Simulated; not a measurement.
# La3Ni2N3B2, PBEsol: a self-consistent calculation at fixed positions

Program: an electronic-structure code (development build), plane waves with its own PAW datasets. The cell matches entry 1535288 of the Crystallography Open Database, at 0.973 times its volume per atom.

## Input

Lengths are in Å, energies in eV and positions fractional. Keys for the starting density, mixing and convergence are left out.

```yaml
crystal:
  lattice:
    - [-1.8479148, 1.8479148, 10.18842957]
    - [1.8479148, -1.8479148, 10.18842957]
    - [1.8479148, 1.8479148, -10.18842957]
  atoms:
    - { symbol: La, position: [0.37054, 0.37054, 0.0] }
    - { symbol: La, position: [0.62946, 0.62946, 0.0] }
    - { symbol: Ni, position: [0.25, 0.75, 0.5] }
    - { symbol: Ni, position: [0.75, 0.25, 0.5] }
    - { symbol: "N", position: [0.1242, 0.1242, 0.0] }
    - { symbol: "N", position: [0.8758, 0.8758, 0.0] }
    - { symbol: La, position: [0.0, 0.0, 0.0] }
    - { symbol: "N", position: [0.5, 0.5, 0.0] }
    - { symbol: B, position: [0.1937, 0.1937, 0.0] }
    - { symbol: B, position: [0.8063, 0.8063, 0.0] }
kpoints:
  mp_grid: { grid: [5, 5, 7], shift: [0.5, 0.5, 0.0] }
magnetization:
  spin_polarized: false
scf:
  occupations: { method: fermi_dirac }
  lower_state_search: "off"
hamiltonian:
  pseudopotentials: { kind: paw }
  xc: pbesol
basis:
  ecutwfc: 420
```

## Result

- Free energy: -31545.5083 eV per cell, -3154.5508 eV per atom (its zero depends on the PAW datasets)
- Energy extrapolated to zero smearing: -31545.4324 eV per cell
- Valence electrons: 90
- k-points at the start of the run: 54
- Spin: not polarised

Electrons near each atom are the smooth valence density's integral over a sphere (radii in Å: La 1.40, Ni 1.38, N 1.02, B 1.15). The spheres may overlap, only waves up to 11 Å⁻¹ are summed, and the values aren't ionic charges.

| Atom | Electrons |
|---|---|
| La 1 | 8.35 |
| La 2 | 8.35 |
| Ni 3 | 18.00 |
| Ni 4 | 18.00 |
| N 5 | 5.06 |
| N 6 | 5.06 |
| La 7 | 8.37 |
| N 8 | 4.70 |
| B 9 | 3.50 |
| B 10 | 3.50 |

Long-wave Fourier components of the smooth valence density, as its integral over the cell times exp(-iG·r), in electrons:

| h k l | d, Å | Re | Im |
|---|---|---|---|
| 1 1 -1 | 10.188 | -25.5 | 0.00 |
| 2 2 -2 | 5.094 | 21.5 | 0.00 |
| 0 1 0 | 3.636 | 0.78 | 0.00 |
| 0 1 -1 | 3.636 | 0.78 | 0.00 |
| 1 0 0 | 3.636 | 0.78 | 0.00 |
| 1 0 -1 | 3.636 | 0.78 | 0.00 |
| 3 3 -3 | 3.396 | -16.9 | 0.00 |
| 1 2 -1 | 3.246 | 0.21 | 0.00 |
| 1 2 -2 | 3.246 | 0.21 | 0.00 |
| 2 1 -2 | 3.246 | 0.21 | 0.00 |
| 2 1 -1 | 3.246 | 0.21 | 0.00 |
| 2 3 -2 | 2.738 | 1.87 | 0.00 |
| 2 3 -3 | 2.738 | 1.87 | 0.00 |
| 3 2 -3 | 2.738 | 1.87 | 0.00 |

This state isn't known to be the ground state.
